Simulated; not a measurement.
# Sm2O2, LDA +U: a self-consistent calculation at fixed positions

Program: an electronic-structure code (development build), plane waves with its own PAW datasets. The cell is a known structure type with other elements put in, at an estimated volume. It was generated, and needn't be a real material.

## Input

Lengths are in Å, energies in eV and positions fractional. Keys for the starting density, mixing and convergence are left out.

```yaml
crystal:
  lattice:
    - [5.13867352, 2.56933676, 2.56933676]
    - [2.56933676, 5.13867352, 2.56933676]
    - [2.56933676, 2.56933676, 5.13867352]
  atoms:
    - { symbol: Sm, position: [0.0, 0.0, 0.0], spin: 6.0 }
    - { symbol: Sm, position: [0.5, 0.5, 0.5], spin: 6.0 }
    - { symbol: O, position: [0.25, 0.25, 0.25] }
    - { symbol: O, position: [0.75, 0.75, 0.75] }
kpoints:
  mp_grid: { grid: [6, 6, 6], shift: [0.5, 0.5, 0.5] }
magnetization:
  spin_polarized: true
scf:
  occupations: { method: fermi_dirac }
hamiltonian:
  pseudopotentials: { kind: paw }
  xc: lda
  hubbard:
    projectors: all-electron-ortho-atomic
    sites: [{ species: Sm, l: f, u_eff: 7.21 }]
basis:
  ecutwfc: 420
```

## Result

- Free energy: -17211.8669 eV per cell, -4302.9667 eV per atom (its zero depends on the PAW datasets)
- Energy extrapolated to zero smearing: -17211.8614 eV per cell
- Valence electrons: 44
- k-points at the start of the run: 28
- Spin: collinear
- Total spin moment of the cell: about 12.0 μB

Electrons near each atom are the smooth valence density's integral over a sphere (radii in Å: Sm 1.40, O 0.95). The spheres may overlap, only waves up to 11 Å⁻¹ are summed, and the values aren't ionic charges. The spin moments are the program's own, from other spheres that don't overlap.

| Atom | Electrons | Spin moment, μB |
|---|---|---|
| Sm 1 | 13.91 | 5.74 |
| Sm 2 | 13.91 | 5.74 |
| O 3 | 5.59 | -0.07 |
| O 4 | 5.59 | -0.07 |

Long-wave Fourier components of the smooth valence density, as its integral over the cell times exp(-iG·r), in electrons:

| h k l | d, Å | Re | Im |
|---|---|---|---|
| 1 0 1 | 2.967 | 8.62 | 0.00 |
| 1 1 0 | 2.967 | 8.62 | 0.00 |
| 2 2 2 | 2.967 | 8.60 | 0.00 |
| 0 1 1 | 2.967 | 8.62 | 0.00 |
| 2 1 1 | 2.569 | 23.3 | 0.00 |
| 1 1 2 | 2.569 | 23.3 | 0.00 |
| 1 2 1 | 2.569 | 23.3 | 0.00 |
| 3 2 3 | 1.817 | 13.8 | 0.00 |
| 3 3 2 | 1.817 | 13.8 | 0.00 |
| 1 0 -1 | 1.817 | 13.8 | 0.00 |
| 1 -1 0 | 1.817 | 13.8 | 0.00 |
| 2 3 3 | 1.817 | 13.8 | 0.00 |
| 0 1 -1 | 1.817 | 13.8 | 0.00 |
| 3 1 2 | 1.549 | 2.32 | 0.00 |

This state isn't known to be the ground state. An open f shell has many self-consistent states, and a run often ends in a higher one.
